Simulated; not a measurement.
# Au2Sn2PdO, PBE: a self-consistent calculation at fixed positions

Program: an electronic-structure code (development build), plane waves with its own PAW datasets. The cell is a stack of two films. It was generated, and needn't be a real material.

## Input

Lengths are in Å, energies in eV and positions fractional. Keys for the starting density, mixing and convergence are left out.

```yaml
crystal:
  lattice:
    - [3.651449, 0.061261, 0.006017]
    - [1.106742, 3.325843, -0.06184]
    - [0.022559, -0.25823, 13.16163]
  atoms:
    - { symbol: Au, position: [0.746653, 0.276759, 0.237037] }
    - { symbol: Au, position: [0.870659, 0.685819, 0.54874] }
    - { symbol: Sn, position: [0.040606, 0.616726, 0.069285] }
    - { symbol: Sn, position: [0.343667, 0.94558, 0.394145] }
    - { symbol: Pd, position: [0.552438, 0.402762, 0.899241] }
    - { symbol: O, position: [0.024831, 0.856524, 0.756463] }
kpoints:
  mp_grid: { grid: [5, 5, 2], shift: [0.0, 0.5, 0.0] }
magnetization:
  spin_polarized: false
scf:
  occupations: { method: fermi_dirac }
  lower_state_search: "off"
hamiltonian:
  pseudopotentials: { kind: paw }
  xc: pbe
basis:
  ecutwfc: 420
```

## Result

- Free energy: -45881.5529 eV per cell, -7646.9255 eV per atom (its zero depends on the PAW datasets)
- Energy extrapolated to zero smearing: -45881.4366 eV per cell
- Valence electrons: 90
- k-points at the start of the run: 26
- Spin: not polarised

Electrons near each atom are the smooth valence density's integral over a sphere (radii in Å: Au 1.40, Sn 1.40, Pd 1.40, O 0.95). The spheres may overlap, only waves up to 11 Å⁻¹ are summed, and the values aren't ionic charges.

| Atom | Electrons |
|---|---|
| Au 1 | 17.73 |
| Au 2 | 17.60 |
| Sn 3 | 12.02 |
| Sn 4 | 12.07 |
| Pd 5 | 16.79 |
| O 6 | 5.19 |

Long-wave Fourier components of the smooth valence density, as its integral over the cell times exp(-iG·r), in electrons:

| h k l | d, Å | Re | Im |
|---|---|---|---|
| 0 0 1 | 13.154 | -0.11 | -10.5 |
| 0 0 2 | 6.577 | 6.97 | 5.97 |
| 0 0 3 | 4.385 | -10.9 | 15.2 |
| 1 0 0 | 3.445 | 4.98 | 16.1 |
| 1 0 1 | 3.346 | -3.36 | -0.94 |
| 1 0 -1 | 3.320 | -9.04 | -0.73 |
| 0 1 0 | 3.305 | -12.7 | 4.44 |
| 0 0 4 | 3.288 | 1.79 | -5.77 |
| 0 1 -1 | 3.235 | -4.84 | -9.74 |
| 0 1 1 | 3.176 | -26.2 | -19.0 |
| 1 0 2 | 3.072 | 11.6 | -31.2 |
| 1 0 -2 | 3.032 | -5.09 | 19.5 |
| 0 1 -2 | 3.000 | -21.3 | 12.9 |
| 1 1 0 | 2.917 | 8.35 | 7.24 |

This state isn't known to be the ground state.
